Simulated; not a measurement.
# Pb2Re2F2, a composed functional: a self-consistent calculation at fixed positions

Program: an electronic-structure code (development build), plane waves with its own PAW datasets. The cell is a known structure type with other elements put in, at an estimated volume. It was generated, and needn't be a real material.

## Input

Lengths are in Å, energies in eV and positions fractional. Keys for the starting density, mixing and convergence are left out.

```yaml
crystal:
  lattice:
    - [3.808688, 0.0, 0.0]
    - [0.0, 3.808688, 0.0]
    - [0.0, 0.0, 6.915775]
  atoms:
    - { symbol: Pb, position: [0.0, 0.5, 0.195] }
    - { symbol: Pb, position: [0.5, 0.0, 0.805] }
    - { symbol: Re, position: [0.0, 0.5, 0.65], spin: 2.0 }
    - { symbol: Re, position: [0.5, 0.0, 0.35], spin: -2.0 }
    - { symbol: F, position: [0.5, 0.5, 0.0] }
    - { symbol: F, position: [0.0, 0.0, 0.0] }
kpoints:
  mp_grid: { grid: [5, 5, 3], shift: [0, 0, 0] }
magnetization:
  spin_polarized: true
scf:
  occupations: { method: fermi_dirac, width: 0.0373 }
hamiltonian:
  pseudopotentials: { kind: paw }
  xc: { preset: r2scan0, exx: 0.223 }
basis:
  ecutwfc: 500
```

## Result

- Free energy: -47200.3098 eV per cell, -7866.7183 eV per atom (its zero depends on the PAW datasets)
- Energy extrapolated to zero smearing: -47200.3091 eV per cell
- Valence electrons: 72
- k-points at the start of the run: 12
- Spin: collinear
- Total spin moment of the cell: about 0.0 μB

Electrons near each atom are the smooth valence density's integral over a sphere (radii in Å: Pb 1.40, Re 1.40, F 0.96). The spheres may overlap, only waves up to 11 Å⁻¹ are summed, and the values aren't ionic charges. The spin moments are the program's own, from other spheres that don't overlap.

| Atom | Electrons | Spin moment, μB |
|---|---|---|
| Pb 1 | 12.14 | 0.05 |
| Pb 2 | 12.14 | -0.04 |
| Re 3 | 13.29 | 2.63 |
| Re 4 | 13.29 | -2.62 |
| F 5 | 6.82 | 0.00 |
| F 6 | 6.82 | 0.00 |

Long-wave Fourier components of the smooth valence density, as its integral over the cell times exp(-iG·r), in electrons:

| h k l | d, Å | Re | Im |
|---|---|---|---|
| 0 0 1 | 6.916 | 5.89 | 0.00 |
| 0 0 2 | 3.458 | -7.69 | 0.00 |
| 0 1 1 | 3.336 | 0.00 | 0.89 |
| 0 1 -1 | 3.336 | 0.00 | -0.89 |
| 1 0 1 | 3.336 | 0.00 | -0.89 |
| 1 0 -1 | 3.336 | 0.00 | 0.89 |
| 1 1 0 | 2.693 | -17.1 | 0.00 |
| 1 -1 0 | 2.693 | -17.1 | 0.00 |
| 0 1 2 | 2.560 | 0.00 | 20.9 |
| 0 1 -2 | 2.560 | 0.00 | -20.9 |
| 1 0 2 | 2.560 | 0.00 | -20.9 |
| 1 0 -2 | 2.560 | 0.00 | 20.9 |
| 1 1 1 | 2.510 | 13.5 | 0.00 |
| 1 1 -1 | 2.510 | 13.5 | 0.00 |

This state isn't known to be the ground state.
